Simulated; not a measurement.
# Os2Ga4, PBE: a self-consistent calculation at fixed positions

Program: an electronic-structure code (development build), plane waves with its own PAW datasets. The cell matches entry 1522721 of the Crystallography Open Database, at 0.990 times its volume per atom.

## Input

Lengths are in Å, energies in eV and positions fractional. Keys for the starting density, mixing and convergence are left out.

```yaml
crystal:
  lattice:
    - [0.0, 4.724731, 0.0]
    - [0.0, -2.362366, 4.359412]
    - [4.107725, 2.362366, 0.0]
  atoms:
    - { symbol: Os, position: [0.0, 0.0, 0.0] }
    - { symbol: Os, position: [0.25, 0.5, 0.5] }
    - { symbol: Ga, position: [0.67, 0.0, 0.66] }
    - { symbol: Ga, position: [0.33, 0.0, 0.34] }
    - { symbol: Ga, position: [0.58, 0.5, 0.84] }
    - { symbol: Ga, position: [0.92, 0.5, 0.16] }
kpoints:
  mp_grid: { grid: [5, 4, 5], shift: [0.0, 0.0, 0.0] }
magnetization:
  spin_polarized: false
scf:
  occupations: { method: fermi_dirac }
  lower_state_search: "off"
hamiltonian:
  pseudopotentials: { kind: paw }
  xc: pbe
basis:
  ecutwfc: 420
```

## Result

- Free energy: -37901.9820 eV per cell, -6316.9970 eV per atom (its zero depends on the PAW datasets)
- Energy extrapolated to zero smearing: -37901.9806 eV per cell
- Valence electrons: 84
- k-points at the start of the run: 33
- Spin: not polarised

Electrons near each atom are the smooth valence density's integral over a sphere (radii in Å: Os 1.40, Ga 1.40). The spheres may overlap, only waves up to 11 Å⁻¹ are summed, and the values aren't ionic charges.

| Atom | Electrons |
|---|---|
| Os 1 | 14.99 |
| Os 2 | 14.99 |
| Ga 3 | 12.54 |
| Ga 4 | 12.54 |
| Ga 5 | 12.54 |
| Ga 6 | 12.54 |

Long-wave Fourier components of the smooth valence density, as its integral over the cell times exp(-iG·r), in electrons:

| h k l | d, Å | Re | Im |
|---|---|---|---|
| 1 0 0 | 3.707 | 1.26 | -1.26 |
| 1 0 1 | 3.707 | 1.26 | 1.26 |
| 1 -1 0 | 3.707 | 1.25 | 1.25 |
| 1 -1 1 | 3.707 | 1.25 | -1.25 |
| 0 1 1 | 2.990 | -1.23 | 0.00 |
| 0 1 -1 | 2.990 | -1.23 | 0.00 |
| 1 1 0 | 2.370 | -0.79 | -0.79 |
| 1 1 1 | 2.370 | -0.79 | 0.79 |
| 1 -2 0 | 2.370 | -0.79 | 0.79 |
| 1 -2 1 | 2.370 | -0.79 | -0.79 |
| 1 0 -1 | 2.286 | 21.7 | 21.7 |
| 1 0 2 | 2.286 | 21.7 | -21.7 |
| 1 -1 2 | 2.286 | 21.7 | 21.7 |
| 1 -1 -1 | 2.286 | 21.7 | -21.7 |

This state isn't known to be the ground state.
